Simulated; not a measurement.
# B3N6NaSr4, RPBE: a self-consistent calculation at fixed positions

Program: an electronic-structure code (development build), plane waves with its own PAW datasets. The cell is strained, with displaced atoms. It was generated, and needn't be a real material.

## Input

Lengths are in Å, energies in eV and positions fractional. Keys for the starting density, mixing and convergence are left out.

```yaml
crystal:
  lattice:
    - [-3.63234, 3.624024, 3.774875]
    - [3.63707, -3.600737, 3.756319]
    - [3.849063, 3.817461, -3.751589]
  atoms:
    - { symbol: B, position: [0.992057, 0.489219, 0.508401] }
    - { symbol: B, position: [0.488921, 0.003683, 0.503971] }
    - { symbol: B, position: [0.507125, 0.496434, 0.016037] }
    - { symbol: "N", position: [0.005346, 0.305549, 0.317251] }
    - { symbol: "N", position: [0.30911, 0.983603, 0.327141] }
    - { symbol: "N", position: [0.99767, 0.675044, 0.662379] }
    - { symbol: "N", position: [0.666062, 0.96966, 0.676379] }
    - { symbol: "N", position: [0.311723, 0.335166, 0.002049] }
    - { symbol: "N", position: [0.673011, 0.672888, 0.986546] }
    - { symbol: Na, position: [0.987409, 0.986487, 0.985219] }
    - { symbol: Sr, position: [0.481727, 0.505602, 0.495534] }
    - { symbol: Sr, position: [0.485749, 0.982558, 0.973443] }
    - { symbol: Sr, position: [0.996797, 0.004994, 0.4995] }
    - { symbol: Sr, position: [0.017434, 0.513238, 0.99905] }
kpoints:
  mp_grid: { grid: [4, 4, 4], shift: [0.5, 0.5, 0.5] }
magnetization:
  spin_polarized: false
scf:
  occupations: { method: fermi_dirac }
  lower_state_search: "off"
hamiltonian:
  pseudopotentials: { kind: paw }
  xc: rpbe
basis:
  ecutwfc: 420
```

## Result

- Free energy: -18490.0846 eV per cell, -1320.7203 eV per atom (its zero depends on the PAW datasets)
- Energy extrapolated to zero smearing: -18490.0846 eV per cell
- Valence electrons: 88
- k-points at the start of the run: 32
- Spin: not polarised

Electrons near each atom are the smooth valence density's integral over a sphere (radii in Å: B 1.15, N 1.02, Na 1.40, Sr 1.40). The spheres may overlap, only waves up to 11 Å⁻¹ are summed, and the values aren't ionic charges.

| Atom | Electrons |
|---|---|
| B 1 | 4.42 |
| B 2 | 4.47 |
| B 3 | 4.35 |
| N 4 | 4.98 |
| N 5 | 5.20 |
| N 6 | 5.22 |
| N 7 | 5.03 |
| N 8 | 5.16 |
| N 9 | 5.02 |
| Na 10 | 8.59 |
| Sr 11 | 8.13 |
| Sr 12 | 8.10 |
| Sr 13 | 8.10 |
| Sr 14 | 8.12 |

Long-wave Fourier components of the smooth valence density, as its integral over the cell times exp(-iG·r), in electrons:

| h k l | d, Å | Re | Im |
|---|---|---|---|
| 0 0 1 | 5.431 | 6.33 | 1.82 |
| 0 1 0 | 5.309 | 6.68 | 3.12 |
| 1 0 0 | 5.306 | 7.16 | -2.04 |
| 1 0 -1 | 5.303 | 7.38 | 1.15 |
| 0 1 -1 | 5.274 | 7.11 | -0.44 |
| 1 -1 0 | 5.124 | 7.81 | 2.68 |
| 1 1 -1 | 3.765 | 0.12 | 3.72 |
| 1 -1 -1 | 3.738 | 0.21 | 0.42 |
| 1 -1 1 | 3.716 | 0.25 | -0.49 |
| 0 1 1 | 3.119 | -7.01 | 1.99 |
| 1 0 1 | 3.112 | -6.08 | -0.49 |
| 1 0 -2 | 3.110 | -4.74 | -0.21 |
| 1 1 0 | 3.102 | -5.32 | 0.17 |
| 0 1 -2 | 3.097 | -6.04 | -1.80 |

This state isn't known to be the ground state.
